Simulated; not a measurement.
# SnBaO3, r2SCAN: a self-consistent calculation at fixed positions

Program: an electronic-structure code (development build), plane waves with its own PAW datasets. The cell is strained, with displaced atoms. It was generated, and needn't be a real material.

## Input

Lengths are in Å, energies in eV and positions fractional. Keys for the starting density, mixing and convergence are left out.

```yaml
crystal:
  lattice:
    - [4.053583, 0.044091, -0.032987]
    - [0.044091, 4.039198, -0.029874]
    - [-0.032987, -0.029874, 4.114508]
  atoms:
    - { symbol: Sn, position: [0.995943, 0.028447, 0.983766] }
    - { symbol: Ba, position: [0.490652, 0.48293, 0.511358] }
    - { symbol: O, position: [0.474068, 0.011575, 0.993449] }
    - { symbol: O, position: [0.020144, 0.510703, 0.997561] }
    - { symbol: O, position: [0.005217, 0.985166, 0.504138] }
kpoints:
  mp_grid: { grid: [5, 5, 5], shift: [0.0, 0.0, 0.5] }
magnetization:
  spin_polarized: false
scf:
  occupations: { method: fermi_dirac }
  lower_state_search: "off"
hamiltonian:
  pseudopotentials: { kind: paw }
  xc: r2scan
basis:
  ecutwfc: 500
```

## Result

- Free energy: -13712.8602 eV per cell, -2742.5720 eV per atom (its zero depends on the PAW datasets)
- Energy extrapolated to zero smearing: -13712.8602 eV per cell
- Valence electrons: 42
- k-points at the start of the run: 63
- Spin: not polarised

Electrons near each atom are the smooth valence density's integral over a sphere (radii in Å: Sn 1.40, Ba 1.40, O 0.95). The spheres may overlap, only waves up to 11 Å⁻¹ are summed, and the values aren't ionic charges.

| Atom | Electrons |
|---|---|
| Sn 1 | 12.93 |
| Ba 2 | 7.42 |
| O 3 | 5.81 |
| O 4 | 5.81 |
| O 5 | 5.79 |

Long-wave Fourier components of the smooth valence density, as the integral over the cell of the density times exp(-iG·r), in electrons:

| h k l | d, Å | Re | Im |
|---|---|---|---|
| 0 0 1 | 4.114 | 9.75 | 1.84 |
| 1 0 0 | 4.053 | 9.80 | -1.76 |
| 0 1 0 | 4.038 | 9.62 | -1.86 |
| 1 0 -1 | 2.910 | 6.50 | -1.34 |
| 0 1 -1 | 2.903 | 6.20 | -2.29 |
| 1 1 0 | 2.892 | 6.46 | 0.06 |
| 1 0 1 | 2.864 | 6.42 | -0.18 |
| 0 1 1 | 2.861 | 6.40 | -0.69 |
| 1 -1 0 | 2.830 | 6.24 | 0.10 |
| 1 1 -1 | 2.390 | -6.92 | -1.86 |
| 1 1 1 | 2.342 | -6.52 | -0.46 |
| 1 -1 -1 | 2.333 | -6.50 | 0.56 |
| 1 -1 1 | 2.330 | -6.65 | 1.88 |
| 0 0 2 | 2.057 | 16.0 | 1.16 |

This state isn't known to be the ground state.
